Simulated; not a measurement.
# Si2SrPd2, PBEsol: a self-consistent calculation at fixed positions

Program: an electronic-structure code (development build), plane waves with its own PAW datasets. The cell is strained, with displaced atoms. It was generated, and needn't be a real material.

## Input

Lengths are in Å, energies in eV and positions fractional. Keys for the starting density, mixing and convergence are left out.

```yaml
crystal:
  lattice:
    - [0.052692, 4.397943, -0.082309]
    - [4.454864, 0.052692, 0.029609]
    - [2.219855, 2.31962, -4.994474]
  atoms:
    - { symbol: Si, position: [0.374753, 0.388378, 0.245871] }
    - { symbol: Si, position: [0.622241, 0.611519, 0.756325] }
    - { symbol: Sr, position: [0.994579, 0.995988, 0.995856] }
    - { symbol: Pd, position: [0.7472, 0.249808, 0.511292] }
    - { symbol: Pd, position: [0.236941, 0.751607, 0.509209] }
kpoints:
  mp_grid: { grid: [5, 5, 4], shift: [0.5, 0.0, 0.0] }
magnetization:
  spin_polarized: false
scf:
  occupations: { method: fermi_dirac }
  lower_state_search: "off"
hamiltonian:
  pseudopotentials: { kind: paw }
  xc: pbesol
basis:
  ecutwfc: 420
```

## Result

- Free energy: -18552.2173 eV per cell, -3710.4435 eV per atom (its zero depends on the PAW datasets)
- Energy extrapolated to zero smearing: -18552.1690 eV per cell
- Valence electrons: 54
- k-points at the start of the run: 51
- Spin: not polarised

Electrons near each atom are the smooth valence density's integral over a sphere (radii in Å: Si 1.40, Sr 1.40, Pd 1.40). The spheres may overlap, only waves up to 11 Å⁻¹ are summed, and the values aren't ionic charges.

| Atom | Electrons |
|---|---|
| Si 1 | 3.34 |
| Si 2 | 3.43 |
| Sr 3 | 8.07 |
| Pd 4 | 17.35 |
| Pd 5 | 17.35 |

Long-wave Fourier components of the smooth valence density, as its integral over the cell times exp(-iG·r), in electrons:

| h k l | d, Å | Re | Im |
|---|---|---|---|
| 0 0 1 | 4.965 | -23.0 | 2.15 |
| 0 1 0 | 4.085 | 3.35 | 0.16 |
| 1 0 1 | 4.076 | 2.25 | 0.39 |
| 0 1 1 | 4.042 | 3.58 | 0.34 |
| 1 0 0 | 3.963 | 4.28 | 0.23 |
| 1 1 1 | 3.167 | -16.9 | 0.89 |
| 1 -1 0 | 3.091 | -16.8 | -1.24 |
| 1 0 2 | 2.693 | 5.86 | 0.26 |
| 1 1 2 | 2.691 | 25.0 | -1.32 |
| 0 1 -1 | 2.675 | 4.54 | -0.01 |
| 1 -1 1 | 2.668 | 25.1 | -0.07 |
| 1 1 0 | 2.649 | 24.8 | 1.17 |
| 0 1 2 | 2.639 | 4.62 | 0.31 |
| 1 0 -1 | 2.597 | 4.05 | -0.02 |

This state isn't known to be the ground state.
